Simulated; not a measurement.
# Zn2O2YP2, r2SCAN: a self-consistent calculation at fixed positions

Program: an electronic-structure code (development build), plane waves with its own PAW datasets. The cell is a known structure type with other elements put in, at an estimated volume. It was generated, and needn't be a real material.

## Input

Lengths are in Å, energies in eV and positions fractional. Keys for the starting density, mixing and convergence are left out.

```yaml
crystal:
  lattice:
    - [2.584156, 4.475888, 0.0]
    - [-2.584156, 4.475888, 0.0]
    - [0.0, 0.0, 7.652694]
  atoms:
    - { symbol: Zn, position: [0.6667, 0.6666, 0.7] }
    - { symbol: Zn, position: [0.3333, 0.3334, 0.3] }
    - { symbol: O, position: [0.6667, 0.6666, 0.45] }
    - { symbol: O, position: [0.3333, 0.3334, 0.55] }
    - { symbol: "Y", position: [0.0, 0.0, 0.0] }
    - { symbol: P, position: [0.6667, 0.6666, 0.25] }
    - { symbol: P, position: [0.3333, 0.3334, 0.75] }
kpoints:
  mp_grid: { grid: [4, 4, 3], shift: [0.0, 0.0, 0.0] }
magnetization:
  spin_polarized: false
scf:
  occupations: { method: fermi_dirac }
  lower_state_search: "off"
hamiltonian:
  pseudopotentials: { kind: paw }
  xc: r2scan
basis:
  ecutwfc: 500
```

## Result

- Free energy: -13164.1641 eV per cell, -1880.5949 eV per atom (its zero depends on the PAW datasets)
- Energy extrapolated to zero smearing: -13164.1273 eV per cell
- Valence electrons: 57
- k-points at the start of the run: 17
- Spin: not polarised

Electrons near each atom are the smooth valence density's integral over a sphere (radii in Å: Zn 1.40, O 0.95, Y 1.40, P 1.39). The spheres may overlap, only waves up to 11 Å⁻¹ are summed, and the values aren't ionic charges.

| Atom | Electrons |
|---|---|
| Zn 1 | 11.10 |
| Zn 2 | 11.10 |
| O 3 | 5.90 |
| O 4 | 5.90 |
| Y 5 | 8.52 |
| P 6 | 5.44 |
| P 7 | 5.44 |

Long-wave Fourier components of the smooth valence density, as its integral over the cell times exp(-iG·r), in electrons:

| h k l | d, Å | Re | Im |
|---|---|---|---|
| 0 0 1 | 7.653 | -8.50 | 0.00 |
| 0 1 0 | 4.476 | -11.1 | 0.00 |
| 1 1 0 | 4.476 | -11.1 | 0.00 |
| 1 0 0 | 4.476 | -11.1 | 0.00 |
| 0 1 1 | 3.864 | 5.74 | 0.00 |
| 0 1 -1 | 3.864 | 22.5 | 0.00 |
| 1 1 1 | 3.864 | 22.5 | 0.00 |
| 1 1 -1 | 3.864 | 5.73 | 0.00 |
| 1 0 1 | 3.864 | 5.73 | 0.00 |
| 1 0 -1 | 3.864 | 22.5 | 0.00 |
| 0 0 2 | 3.826 | -5.95 | 0.00 |
| 0 1 2 | 2.908 | 13.6 | 0.00 |
| 0 1 -2 | 2.908 | 5.73 | 0.00 |
| 1 0 2 | 2.908 | 13.6 | 0.00 |

This state isn't known to be the ground state.
